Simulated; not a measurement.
# Al2Se4Hg, PBEsol: a self-consistent calculation at fixed positions

Program: an electronic-structure code (development build), plane waves with its own PAW datasets. The cell is a known structure type with other elements put in, at an estimated volume. It was generated, and needn't be a real material.

## Input

Lengths are in Å, energies in eV and positions fractional. Keys for the starting density, mixing and convergence are left out.

```yaml
crystal:
  lattice:
    - [0.0, 5.709702, 0.0]
    - [5.709702, 0.0, 0.0]
    - [2.854851, 2.854851, -5.758202]
  atoms:
    - { symbol: Al, position: [0.75, 0.25, 0.5] }
    - { symbol: Se, position: [0.375, 0.375, 0.75] }
    - { symbol: Se, position: [0.625, 0.125, 0.25] }
    - { symbol: Se, position: [0.875, 0.875, 0.75] }
    - { symbol: Se, position: [0.125, 0.625, 0.25] }
    - { symbol: Hg, position: [0.0, 0.0, 0.0] }
    - { symbol: Al, position: [0.5, 0.5, 0.0] }
kpoints:
  mp_grid: { grid: [4, 4, 3], shift: [0.0, 0.0, 0.5] }
magnetization:
  spin_polarized: false
scf:
  occupations: { method: fermi_dirac, width: 0.0251 }
  lower_state_search: "off"
hamiltonian:
  pseudopotentials: { kind: paw }
  xc: pbesol
basis:
  ecutwfc: 420
```

## Result

- Free energy: -36417.7831 eV per cell, -5202.5404 eV per atom (its zero depends on the PAW datasets)
- Energy extrapolated to zero smearing: -36417.7831 eV per cell
- Valence electrons: 90
- k-points at the start of the run: 26
- Spin: not polarised

Electrons near each atom are the smooth valence density's integral over a sphere (radii in Å: Al 1.40, Se 1.40, Hg 1.40). The spheres may overlap, only waves up to 11 Å⁻¹ are summed, and the values aren't ionic charges.

| Atom | Electrons |
|---|---|
| Al 1 | 2.05 |
| Se 2 | 15.12 |
| Se 3 | 15.12 |
| Se 4 | 15.12 |
| Se 5 | 15.12 |
| Hg 6 | 18.84 |
| Al 7 | 2.04 |

Long-wave Fourier components of the smooth valence density, as its integral over the cell times exp(-iG·r), in electrons:

| h k l | d, Å | Re | Im |
|---|---|---|---|
| 0 0 1 | 5.758 | 17.3 | 0.00 |
| 0 1 0 | 5.115 | 15.1 | -1.52 |
| 0 1 1 | 5.115 | 15.1 | 1.51 |
| 1 0 0 | 5.115 | 15.1 | 1.51 |
| 1 0 1 | 5.115 | 15.1 | -1.51 |
| 1 1 1 | 4.037 | 15.0 | 0.00 |
| 1 -1 0 | 4.037 | 15.0 | 0.00 |
| 1 1 0 | 3.306 | 14.7 | 46.3 |
| 1 1 2 | 3.306 | 14.7 | -46.3 |
| 1 -1 1 | 3.306 | 14.7 | 46.3 |
| 1 -1 -1 | 3.306 | 14.7 | -46.3 |
| 0 1 2 | 3.186 | 12.6 | -0.39 |
| 0 1 -1 | 3.186 | 12.6 | 0.39 |
| 1 0 2 | 3.186 | 12.6 | 0.39 |

This state isn't known to be the ground state.
